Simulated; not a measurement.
# In3Ni3Mn2V2As2, a composed functional: a self-consistent calculation at fixed positions

Program: an electronic-structure code (development build), plane waves with its own PAW datasets. The cell is a stack of two films. It was generated, and needn't be a real material.

## Input

Lengths are in Å, energies in eV and positions fractional. Keys for the starting density, mixing and convergence are left out.

```yaml
crystal:
  lattice:
    - [3.537575, 0.021524, -0.047466]
    - [0.021524, 3.498493, 0.007088]
    - [-0.223036, 0.033305, 15.81699]
  atoms:
    - { symbol: In, position: [0.124594, 0.388051, 0.040334] }
    - { symbol: In, position: [0.09399, 0.415087, 0.205006] }
    - { symbol: In, position: [0.08929, 0.421144, 0.365523] }
    - { symbol: Ni, position: [0.606521, 0.916269, 0.119133] }
    - { symbol: Ni, position: [0.613515, 0.915546, 0.281927] }
    - { symbol: Ni, position: [0.609173, 0.910538, 0.445627] }
    - { symbol: Mn, position: [0.713106, 0.093564, 0.741502] }
    - { symbol: Mn, position: [0.211628, 0.605661, 0.881934] }
    - { symbol: V, position: [0.71451, 0.584193, 0.566728] }
    - { symbol: V, position: [0.209627, 0.080245, 0.575598] }
    - { symbol: As, position: [0.681123, 0.103388, 0.920172] }
    - { symbol: As, position: [0.193898, 0.612407, 0.697954] }
kpoints:
  mp_grid: { grid: [5, 5, 2], shift: [0.5, 0.5, 0.0] }
magnetization:
  spin_polarized: false
scf:
  occupations: { method: cold, width: 0.0164 }
  lower_state_search: "off"
hamiltonian:
  pseudopotentials: { kind: paw }
  xc:
    exchange: { pbe: { weight: 1.0, kappa: 1.026, mu: 0.1166 } }
    correlation: pbe
basis:
  ecutwfc: 420
```

## Result

- Free energy: -57014.0858 eV per cell, -4751.1738 eV per atom (its zero depends on the PAW datasets)
- Energy extrapolated to zero smearing: -57014.0858 eV per cell
- Valence electrons: 179
- k-points at the start of the run: 26
- Spin: not polarised

Electrons near each atom are the smooth valence density's integral over a sphere (radii in Å: In 1.40, Ni 1.38, Mn 1.40, V 1.40, As 1.40). The spheres may overlap, only waves up to 11 Å⁻¹ are summed, and the values aren't ionic charges.

| Atom | Electrons |
|---|---|
| In 1 | 11.64 |
| In 2 | 11.64 |
| In 3 | 11.52 |
| Ni 4 | 17.50 |
| Ni 5 | 17.58 |
| Ni 6 | 17.65 |
| Mn 7 | 14.27 |
| Mn 8 | 14.37 |
| V 9 | 12.44 |
| V 10 | 12.38 |
| As 11 | 14.16 |
| As 12 | 14.27 |

Long-wave Fourier components of the smooth valence density, as its integral over the cell times exp(-iG·r), in electrons:

| h k l | d, Å | Re | Im |
|---|---|---|---|
| 0 0 1 | 15.812 | -4.58 | -3.57 |
| 0 0 2 | 7.906 | -3.56 | -2.84 |
| 0 0 3 | 5.271 | -0.31 | 5.10 |
| 0 0 4 | 3.953 | -7.74 | 7.38 |
| 1 0 0 | 3.536 | -13.8 | 12.3 |
| 0 1 0 | 3.498 | 17.2 | 9.97 |
| 1 0 -1 | 3.471 | -6.81 | -14.5 |
| 1 0 1 | 3.431 | 15.0 | 4.45 |
| 0 1 1 | 3.419 | -0.48 | -20.6 |
| 0 1 -1 | 3.413 | -9.29 | 0.53 |
| 1 0 -2 | 3.262 | 0.83 | 3.71 |
| 0 1 2 | 3.204 | 1.36 | -1.06 |
| 1 0 2 | 3.196 | -7.75 | -2.35 |
| 0 1 -2 | 3.194 | 0.12 | -4.03 |

This state isn't known to be the ground state.
